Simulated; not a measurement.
# Tl2Tm2, r2SCAN: a self-consistent calculation at fixed positions

Program: an electronic-structure code (development build), plane waves with its own PAW datasets. The cell is strained, with displaced atoms. It was generated, and needn't be a real material.

## Input

Lengths are in Å, energies in eV and positions fractional. Keys for the starting density, mixing and convergence are left out.

```yaml
crystal:
  lattice:
    - [3.577785, -0.012564, -3.728887]
    - [-0.066355, 3.704134, -0.053791]
    - [3.613416, -0.120147, 3.764518]
  atoms:
    - { symbol: Tl, position: [0.991316, 0.104684, 0.965332] }
    - { symbol: Tl, position: [0.491989, 0.00502, 0.53682] }
    - { symbol: Tm, position: [0.058047, 0.551402, 0.487225] }
    - { symbol: Tm, position: [0.462214, 0.394001, 0.97916] }
kpoints:
  mp_grid: { grid: [4, 5, 4], shift: [0.5, 0.5, 0.5] }
magnetization:
  spin_polarized: false
scf:
  occupations: { method: fermi_dirac }
  lower_state_search: standard
hamiltonian:
  pseudopotentials: { kind: paw }
  xc: r2scan
basis:
  ecutwfc: 500
```

## Result

- Free energy: -48761.6057 eV per cell, -12190.4014 eV per atom (its zero depends on the PAW datasets)
- Energy extrapolated to zero smearing: -48761.3138 eV per cell
- Valence electrons: 72
- k-points at the start of the run: 40
- Spin: not polarised

Electrons near each atom are the smooth valence density's integral over a sphere (radii in Å: Tl 1.40, Tm 1.40). The spheres may overlap, only waves up to 11 Å⁻¹ are summed, and the values aren't ionic charges.

| Atom | Electrons |
|---|---|
| Tl 1 | 11.58 |
| Tl 2 | 11.58 |
| Tm 3 | 20.94 |
| Tm 4 | 21.05 |

Long-wave Fourier components of the smooth valence density, as its integral over the cell times exp(-iG·r), in electrons:

| h k l | d, Å | Re | Im |
|---|---|---|---|
| 0 0 1 | 5.210 | -0.06 | 5.64 |
| 1 0 0 | 5.163 | -0.77 | -11.7 |
| 1 0 -1 | 3.745 | -16.8 | 6.73 |
| 0 1 0 | 3.701 | -15.3 | -10.8 |
| 1 0 1 | 3.594 | -16.6 | -0.66 |
| 0 1 -1 | 3.085 | -1.47 | -21.4 |
| 1 -1 0 | 3.017 | -3.10 | -1.95 |
| 1 1 0 | 2.999 | -3.68 | 18.3 |
| 0 1 1 | 2.954 | 3.87 | -16.1 |
| 1 1 -1 | 2.671 | 31.0 | -2.84 |
| 1 -1 1 | 2.626 | 37.7 | 0.13 |
| 0 0 2 | 2.605 | 38.7 | 5.90 |
| 1 -1 -1 | 2.596 | 37.1 | -4.90 |
| 2 0 0 | 2.582 | 34.8 | -1.82 |

This state isn't known to be the ground state.
